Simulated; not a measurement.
# Ce2Br6, a composed functional: a self-consistent calculation at fixed positions

Program: an electronic-structure code (development build), plane waves with its own PAW datasets. The cell is a known structure type with other elements put in, at an estimated volume. It was generated, and needn't be a real material.

## Input

Lengths are in Å, energies in eV and positions fractional. Keys for the starting density, mixing and convergence are left out.

```yaml
crystal:
  lattice:
    - [7.664856, 0.0, 0.0]
    - [-3.832428, 6.637966, 0.0]
    - [0.0, 0.0, 4.27329]
  atoms:
    - { symbol: Ce, position: [0.3333, 0.6667, 0.25] }
    - { symbol: Ce, position: [0.6666, 0.3333, 0.75] }
    - { symbol: Br, position: [0.39, 0.3027, 0.25] }
    - { symbol: Br, position: [0.0873, 0.39, 0.75] }
    - { symbol: Br, position: [0.6973, 0.0873, 0.25] }
    - { symbol: Br, position: [0.61, 0.6973, 0.75] }
    - { symbol: Br, position: [0.9127, 0.61, 0.25] }
    - { symbol: Br, position: [0.3027, 0.9127, 0.75] }
kpoints:
  mp_grid: { grid: [3, 3, 4], shift: [0.0, 0.0, 0.5] }
magnetization:
  spin_polarized: false
scf:
  occupations: { method: fermi_dirac }
  lower_state_search: "off"
hamiltonian:
  pseudopotentials: { kind: paw }
  xc: { exchange: { pbe: 0.42, b88: 0.58 }, correlation: pbe }
basis:
  ecutwfc: 420
```

## Result

- Free energy: -29934.1442 eV per cell, -3741.7680 eV per atom (its zero depends on the PAW datasets)
- Energy extrapolated to zero smearing: -29933.8152 eV per cell
- Valence electrons: 66
- k-points at the start of the run: 10
- Spin: not polarised

Electrons near each atom are the smooth valence density's integral over a sphere (radii in Å: Ce 1.40, Br 1.40). The spheres may overlap, only waves up to 11 Å⁻¹ are summed, and the values aren't ionic charges.

| Atom | Electrons |
|---|---|
| Ce 1 | 9.33 |
| Ce 2 | 9.33 |
| Br 3 | 6.19 |
| Br 4 | 6.19 |
| Br 5 | 6.19 |
| Br 6 | 6.19 |
| Br 7 | 6.19 |
| Br 8 | 6.19 |

Long-wave Fourier components of the smooth valence density, as its integral over the cell times exp(-iG·r), in electrons:

| h k l | d, Å | Re | Im |
|---|---|---|---|
| 0 1 0 | 6.638 | -12.3 | 0.00 |
| 1 0 0 | 6.638 | -12.3 | 0.00 |
| 1 -1 0 | 6.638 | -12.3 | 0.00 |
| 1 1 0 | 3.832 | 3.66 | 0.00 |
| 1 -2 0 | 3.832 | 3.66 | 0.00 |
| 2 -1 0 | 3.832 | 3.66 | 0.01 |
| 0 1 1 | 3.593 | 3.91 | 0.00 |
| 0 1 -1 | 3.593 | -3.91 | 0.00 |
| 1 0 1 | 3.593 | -3.91 | 0.00 |
| 1 0 -1 | 3.593 | 3.91 | 0.00 |
| 1 -1 1 | 3.593 | 3.91 | 0.00 |
| 1 -1 -1 | 3.593 | -3.91 | 0.00 |
| 0 2 0 | 3.319 | -6.23 | 0.00 |
| 2 0 0 | 3.319 | -6.23 | 0.00 |

This state isn't known to be the ground state.
